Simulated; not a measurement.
# Te4Au2Cl2, PBE: a self-consistent calculation at fixed positions

Program: an electronic-structure code (development build), plane waves with its own PAW datasets. The cell is a known structure type with other elements put in, at an estimated volume. It was generated, and needn't be a real material.

## Input

Lengths are in Å, energies in eV and positions fractional. Keys for the starting density, mixing and convergence are left out.

```yaml
crystal:
  lattice:
    - [3.881, 0.0, 0.0]
    - [0.0, 12.036267, 0.0]
    - [0.0, 0.0, 4.536445]
  atoms:
    - { symbol: Te, position: [0.5, 0.08158, 0.19745] }
    - { symbol: Te, position: [0.5, 0.41842, 0.19745] }
    - { symbol: Te, position: [0.5, 0.91842, 0.80255] }
    - { symbol: Te, position: [0.5, 0.58158, 0.80255] }
    - { symbol: Au, position: [0.0, 0.0, 0.5] }
    - { symbol: Au, position: [0.0, 0.5, 0.5] }
    - { symbol: Cl, position: [0.0, 0.25, 0.73103] }
    - { symbol: Cl, position: [0.0, 0.75, 0.26897] }
kpoints:
  mp_grid: { grid: [5, 2, 4], shift: [0.0, 0.0, 0.0] }
magnetization:
  spin_polarized: false
scf:
  occupations: { method: fermi_dirac }
  lower_state_search: "off"
hamiltonian:
  pseudopotentials: { kind: paw }
  xc: pbe
basis:
  ecutwfc: 420
```

## Result

- Free energy: -56378.4044 eV per cell, -7047.3006 eV per atom (its zero depends on the PAW datasets)
- Energy extrapolated to zero smearing: -56378.3878 eV per cell
- Valence electrons: 116
- k-points at the start of the run: 18
- Spin: not polarised

Electrons near each atom are the smooth valence density's integral over a sphere (radii in Å: Te 1.40, Au 1.40, Cl 1.28). The spheres may overlap, only waves up to 11 Å⁻¹ are summed, and the values aren't ionic charges.

| Atom | Electrons |
|---|---|
| Te 1 | 14.18 |
| Te 2 | 14.18 |
| Te 3 | 14.18 |
| Te 4 | 14.18 |
| Au 5 | 18.13 |
| Au 6 | 18.13 |
| Cl 7 | 6.13 |
| Cl 8 | 6.13 |

Long-wave Fourier components of the smooth valence density, as the integral over the cell of the density times exp(-iG·r), in electrons:

| h k l | d, Å | Re | Im |
|---|---|---|---|
| 0 2 0 | 6.018 | 49.4 | 0.00 |
| 0 0 1 | 4.536 | -15.6 | 0.00 |
| 0 1 1 | 4.245 | -11.8 | 0.00 |
| 0 1 -1 | 4.245 | 11.8 | 0.00 |
| 1 0 0 | 3.881 | -7.42 | 0.00 |
| 0 2 1 | 3.623 | -18.7 | 0.00 |
| 0 2 -1 | 3.623 | -18.7 | 0.00 |
| 1 2 0 | 3.262 | -3.64 | 0.00 |
| 1 -2 0 | 3.262 | -3.64 | 0.00 |
| 0 4 0 | 3.009 | 13.5 | 0.00 |
| 0 3 1 | 3.005 | -42.5 | 0.00 |
| 0 3 -1 | 3.005 | 42.5 | 0.00 |
| 1 0 1 | 2.949 | -35.9 | 0.00 |
| 1 0 -1 | 2.949 | -35.9 | 0.00 |

This state isn't known to be the ground state.
